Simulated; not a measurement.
# Cr6Bi4As2, PBE: a self-consistent calculation at fixed positions

Program: an electronic-structure code (development build), plane waves with its own PAW datasets. The cell is a crystal's, with a point defect. It was generated, and needn't be a real material.

## Input

Lengths are in Å, energies in eV and positions fractional. Keys for the starting density, mixing and convergence are left out.

```yaml
crystal:
  lattice:
    - [6.564178, 3.825378, 0.024058]
    - [-2.202391, 3.850202, 0.020437]
    - [2.183787, 3.877173, 7.112573]
  atoms:
    - { symbol: Cr, position: [0.341586, 0.679069, 0.649102] }
    - { symbol: Cr, position: [0.840981, 0.166982, 0.655557] }
    - { symbol: Cr, position: [0.165142, 0.805037, 0.350599] }
    - { symbol: Bi, position: [0.654747, 0.347278, 0.351205] }
    - { symbol: Cr, position: [0.259305, 0.243303, 0.498959] }
    - { symbol: Cr, position: [0.759705, 0.729155, 0.501793] }
    - { symbol: As, position: [0.006669, 0.015529, 0.999599] }
    - { symbol: As, position: [0.496896, 0.496166, 0.005096] }
    - { symbol: Cr, position: [0.036777, 0.387724, 0.251841] }
    - { symbol: Bi, position: [0.543385, 0.883195, 0.24873] }
    - { symbol: Bi, position: [0.467297, 0.10824, 0.748839] }
    - { symbol: Bi, position: [0.962339, 0.641288, 0.741441] }
kpoints:
  mp_grid: { grid: [3, 4, 3], shift: [0.5, 0.5, 0.5] }
magnetization:
  spin_polarized: false
scf:
  occupations: { method: fermi_dirac }
  lower_state_search: "off"
hamiltonian:
  pseudopotentials: { kind: paw }
  xc: pbe
basis:
  ecutwfc: 420
```

## Result

- Free energy: -79549.9122 eV per cell, -6629.1593 eV per atom (its zero depends on the PAW datasets)
- Energy extrapolated to zero smearing: -79549.5975 eV per cell
- Valence electrons: 174
- k-points at the start of the run: 18
- Spin: not polarised

Electrons near each atom are the smooth valence density's integral over a sphere (radii in Å: Cr 1.40, Bi 1.40, As 1.40). The spheres may overlap, only waves up to 11 Å⁻¹ are summed, and the values aren't ionic charges.

| Atom | Electrons |
|---|---|
| Cr 1 | 13.41 |
| Cr 2 | 13.40 |
| Cr 3 | 13.24 |
| Bi 4 | 13.30 |
| Cr 5 | 13.26 |
| Cr 6 | 13.25 |
| As 7 | 13.71 |
| As 8 | 13.74 |
| Cr 9 | 13.06 |
| Bi 10 | 13.17 |
| Bi 11 | 13.07 |
| Bi 12 | 13.07 |

Long-wave Fourier components of the smooth valence density, as its integral over the cell times exp(-iG·r), in electrons:

| h k l | d, Å | Re | Im |
|---|---|---|---|
| 0 0 1 | 7.090 | -29.3 | 0.02 |
| 1 0 1 | 6.714 | -0.81 | 0.70 |
| 1 0 0 | 6.679 | -0.80 | -0.22 |
| 0 1 1 | 4.244 | 2.04 | 1.91 |
| 0 1 0 | 4.222 | -1.73 | 2.16 |
| 1 0 2 | 4.025 | 0.31 | -1.19 |
| 1 0 -1 | 4.002 | 0.99 | 0.56 |
| 1 1 1 | 3.844 | 3.86 | 1.70 |
| 1 -1 0 | 3.817 | 1.22 | -0.78 |
| 2 0 1 | 3.799 | 4.76 | -4.53 |
| 0 0 2 | 3.545 | -7.87 | -2.60 |
| 1 1 2 | 3.395 | 18.1 | -3.25 |
| 1 -1 -1 | 3.368 | 10.1 | 2.66 |
| 1 1 0 | 3.364 | 8.30 | -0.79 |

This state isn't known to be the ground state.
